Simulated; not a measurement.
# C4B4Sn2, r2SCAN: a self-consistent calculation at fixed positions

Program: an electronic-structure code (development build), plane waves with its own PAW datasets. The cell is a known structure type with other elements put in, then strained and with its atoms displaced. It was generated, and needn't be a real material.

## Input

Lengths are in Å, energies in eV and positions fractional. Keys for the starting density, mixing and convergence are left out.

```yaml
crystal:
  lattice:
    - [5.256304, -0.009465, 0.006455]
    - [-0.009465, 5.252372, 0.00486]
    - [0.004326, 0.003257, 3.520426]
  atoms:
    - { symbol: C, position: [0.168609, 0.671691, 0.504807] }
    - { symbol: C, position: [0.331865, 0.15455, 0.510252] }
    - { symbol: C, position: [0.829418, 0.343592, 0.498723] }
    - { symbol: C, position: [0.668094, 0.828933, 0.489997] }
    - { symbol: B, position: [0.361458, 0.864016, 0.500769] }
    - { symbol: B, position: [0.150072, 0.36861, 0.494547] }
    - { symbol: B, position: [0.622559, 0.135537, 0.485949] }
    - { symbol: B, position: [0.854314, 0.644248, 0.517469] }
    - { symbol: Sn, position: [0.996844, 0.999031, 0.002825] }
    - { symbol: Sn, position: [0.504541, 0.511174, 0.006597] }
kpoints:
  mp_grid: { grid: [4, 4, 5], shift: [0.5, 0.0, 0.5] }
magnetization:
  spin_polarized: false
scf:
  occupations: { method: fermi_dirac, width: 0.0844 }
  lower_state_search: "off"
hamiltonian:
  pseudopotentials: { kind: paw }
  xc: r2scan
basis:
  ecutwfc: 500
```

## Result

- Free energy: -13703.0844 eV per cell, -1370.3084 eV per atom (its zero depends on the PAW datasets)
- Energy extrapolated to zero smearing: -13703.0712 eV per cell
- Valence electrons: 56
- k-points at the start of the run: 40
- Spin: not polarised

Electrons near each atom are the smooth valence density's integral over a sphere (radii in Å: C 1.06, B 1.15, Sn 1.40). The spheres may overlap, only waves up to 11 Å⁻¹ are summed, and the values aren't ionic charges.

| Atom | Electrons |
|---|---|
| C 1 | 4.41 |
| C 2 | 4.51 |
| C 3 | 4.26 |
| C 4 | 4.48 |
| B 5 | 4.12 |
| B 6 | 3.76 |
| B 7 | 3.86 |
| B 8 | 4.07 |
| Sn 9 | 12.23 |
| Sn 10 | 12.26 |

Long-wave Fourier components of the smooth valence density, as its integral over the cell times exp(-iG·r), in electrons:

| h k l | d, Å | Re | Im |
|---|---|---|---|
| 1 0 0 | 5.256 | -0.43 | 0.37 |
| 0 1 0 | 5.252 | 0.12 | 1.33 |
| 1 -1 0 | 3.722 | 13.3 | -0.12 |
| 1 1 0 | 3.709 | 12.9 | -0.91 |
| 0 0 1 | 3.520 | 0.42 | -0.48 |
| 1 0 1 | 2.928 | 0.58 | 0.83 |
| 0 1 1 | 2.927 | -0.10 | 0.29 |
| 0 1 -1 | 2.922 | -0.03 | 0.17 |
| 1 0 -1 | 2.922 | 0.01 | 0.15 |
| 2 0 0 | 2.628 | 9.01 | -0.10 |
| 0 2 0 | 2.626 | 9.61 | -0.93 |
| 1 -1 1 | 2.558 | 18.0 | 0.47 |
| 1 1 1 | 2.557 | 17.9 | -0.77 |
| 1 -1 -1 | 2.557 | 17.3 | 1.21 |

This state isn't known to be the ground state.
